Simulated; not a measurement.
# F6VNa, PBE0: a self-consistent calculation at fixed positions

Program: an electronic-structure code (development build), plane waves with its own PAW datasets. The cell is a known structure type with other elements put in, at an estimated volume. It was generated, and needn't be a real material.

## Input

Lengths are in Å, energies in eV and positions fractional. Keys for the starting density, mixing and convergence are left out.

```yaml
crystal:
  lattice:
    - [0.0, 4.128986, 4.128986]
    - [4.128986, 0.0, 4.128986]
    - [4.128986, 4.128986, 0.0]
  atoms:
    - { symbol: F, position: [0.788, 0.212, 0.212] }
    - { symbol: F, position: [0.212, 0.788, 0.212] }
    - { symbol: F, position: [0.212, 0.788, 0.788] }
    - { symbol: F, position: [0.788, 0.212, 0.788] }
    - { symbol: F, position: [0.212, 0.212, 0.788] }
    - { symbol: F, position: [0.788, 0.788, 0.212] }
    - { symbol: V, position: [0.0, 0.0, 0.0] }
    - { symbol: Na, position: [0.5, 0.5, 0.5] }
kpoints:
  mp_grid: { grid: [2, 2, 2], shift: [0, 0, 0] }
magnetization:
  spin_polarized: false
scf:
  occupations: { method: fermi_dirac }
hamiltonian:
  pseudopotentials: { kind: paw }
  xc: pbe0
basis:
  ecutwfc: 420
```

## Result

The hybrid ran on the mesh above. Its free energy and density were then corrected to a 4×4×4 mesh, by adding the change that a PBE run showed between the two meshes.

- Free energy: -9253.2344 eV per cell, -1156.6543 eV per atom (its zero depends on the PAW datasets)
- Valence electrons: 64
- k-points at the start of the run: 3
- Spin: not polarised

Electrons near each atom are the smooth valence density's integral over a sphere (radii in Å: F 0.96, V 1.40, Na 1.40). The spheres may overlap, only waves up to 11 Å⁻¹ are summed, and the values aren't ionic charges.

| Atom | Electrons |
|---|---|
| F 1 | 6.77 |
| F 2 | 6.77 |
| F 3 | 6.77 |
| F 4 | 6.77 |
| F 5 | 6.77 |
| F 6 | 6.77 |
| V 7 | 15.32 |
| Na 8 | 8.23 |

Long-wave Fourier components of the smooth valence density, as the integral over the cell of the density times exp(-iG·r), in electrons:

| h k l | d, Å | Re | Im |
|---|---|---|---|
| 0 0 1 | 4.768 | 11.6 | 0.00 |
| 0 1 0 | 4.768 | 11.6 | 0.00 |
| 1 0 0 | 4.768 | 11.6 | 0.00 |
| 1 1 1 | 4.768 | 11.6 | 0.00 |
| 0 1 1 | 4.129 | 30.6 | 0.00 |
| 1 0 1 | 4.129 | 30.6 | 0.00 |
| 1 1 0 | 4.129 | 30.6 | 0.00 |
| 0 1 -1 | 2.920 | 5.97 | 0.00 |
| 1 0 -1 | 2.920 | 5.97 | 0.00 |
| 1 1 2 | 2.920 | 5.97 | 0.00 |
| 1 2 1 | 2.920 | 5.97 | 0.00 |
| 1 -1 0 | 2.920 | 5.97 | 0.00 |
| 2 1 1 | 2.920 | 5.97 | 0.00 |
| 0 1 2 | 2.490 | -1.07 | 0.00 |

This state isn't known to be the ground state.
